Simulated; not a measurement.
# La2Ge4Si2Ca, a composed functional: a self-consistent calculation at fixed positions

Program: an electronic-structure code (development build), plane waves with its own PAW datasets. The cell is a known structure type with other elements put in, then strained and with its atoms displaced. It was generated, and needn't be a real material.

## Input

Lengths are in Å, energies in eV and positions fractional. Keys for the starting density, mixing and convergence are left out.

```yaml
crystal:
  lattice:
    - [4.301695, 0.003851, -0.001621]
    - [2.141065, -10.993904, -0.028568]
    - [0.001709, -0.011517, -4.533012]
  atoms:
    - { symbol: La, position: [0.237339, 0.640975, 0.011457] }
    - { symbol: La, position: [0.778259, 0.338248, 0.970809] }
    - { symbol: Ge, position: [0.077109, 0.887249, 0.472322] }
    - { symbol: Ge, position: [0.928283, 0.119156, 0.492777] }
    - { symbol: Ge, position: [0.461883, 0.118631, 0.985512] }
    - { symbol: Ge, position: [0.552779, 0.874938, 0.014667] }
    - { symbol: Si, position: [0.244812, 0.421322, 0.546005] }
    - { symbol: Si, position: [0.66797, 0.575533, 0.545389] }
    - { symbol: Ca, position: [0.951277, 0.984063, 0.044327] }
kpoints:
  mp_grid: { grid: [4, 2, 4], shift: [0.5, 0.5, 0.0] }
magnetization:
  spin_polarized: false
scf:
  occupations: { method: fermi_dirac, width: 0.0464 }
  lower_state_search: "off"
hamiltonian:
  pseudopotentials: { kind: paw }
  xc: { exchange: slater, correlation: lda }
basis:
  ecutwfc: 420
```

## Result

- Free energy: -32003.8070 eV per cell, -3555.9786 eV per atom (its zero depends on the PAW datasets)
- Energy extrapolated to zero smearing: -32003.7890 eV per cell
- Valence electrons: 96
- k-points at the start of the run: 16
- Spin: not polarised

Electrons near each atom are the smooth valence density's integral over a sphere (radii in Å: La 1.40, Ge 1.40, Si 1.40, Ca 1.40). The spheres may overlap, only waves up to 11 Å⁻¹ are summed, and the values aren't ionic charges.

| Atom | Electrons |
|---|---|
| La 1 | 8.22 |
| La 2 | 8.21 |
| Ge 3 | 12.99 |
| Ge 4 | 12.87 |
| Ge 5 | 12.92 |
| Ge 6 | 12.98 |
| Si 7 | 3.09 |
| Si 8 | 3.15 |
| Ca 9 | 9.50 |

Long-wave Fourier components of the smooth valence density, as its integral over the cell times exp(-iG·r), in electrons:

| h k l | d, Å | Re | Im |
|---|---|---|---|
| 0 1 0 | 10.996 | 31.0 | 0.10 |
| 0 2 0 | 5.498 | 9.87 | 0.96 |
| 0 0 1 | 4.533 | 16.2 | -2.55 |
| 1 0 0 | 4.223 | 5.95 | 2.51 |
| 1 1 0 | 4.220 | 16.7 | 2.44 |
| 0 1 1 | 4.198 | 6.70 | -4.19 |
| 0 1 -1 | 4.183 | -1.10 | 6.37 |
| 1 -1 0 | 3.713 | -3.37 | 3.92 |
| 1 2 0 | 3.707 | 2.48 | 2.50 |
| 0 3 0 | 3.665 | -10.6 | 3.92 |
| 0 2 1 | 3.506 | 2.07 | -0.86 |
| 0 2 -1 | 3.489 | -2.69 | 2.83 |
| 1 1 1 | 3.091 | -23.6 | 0.40 |
| 1 0 -1 | 3.090 | -28.5 | 6.42 |

This state isn't known to be the ground state.
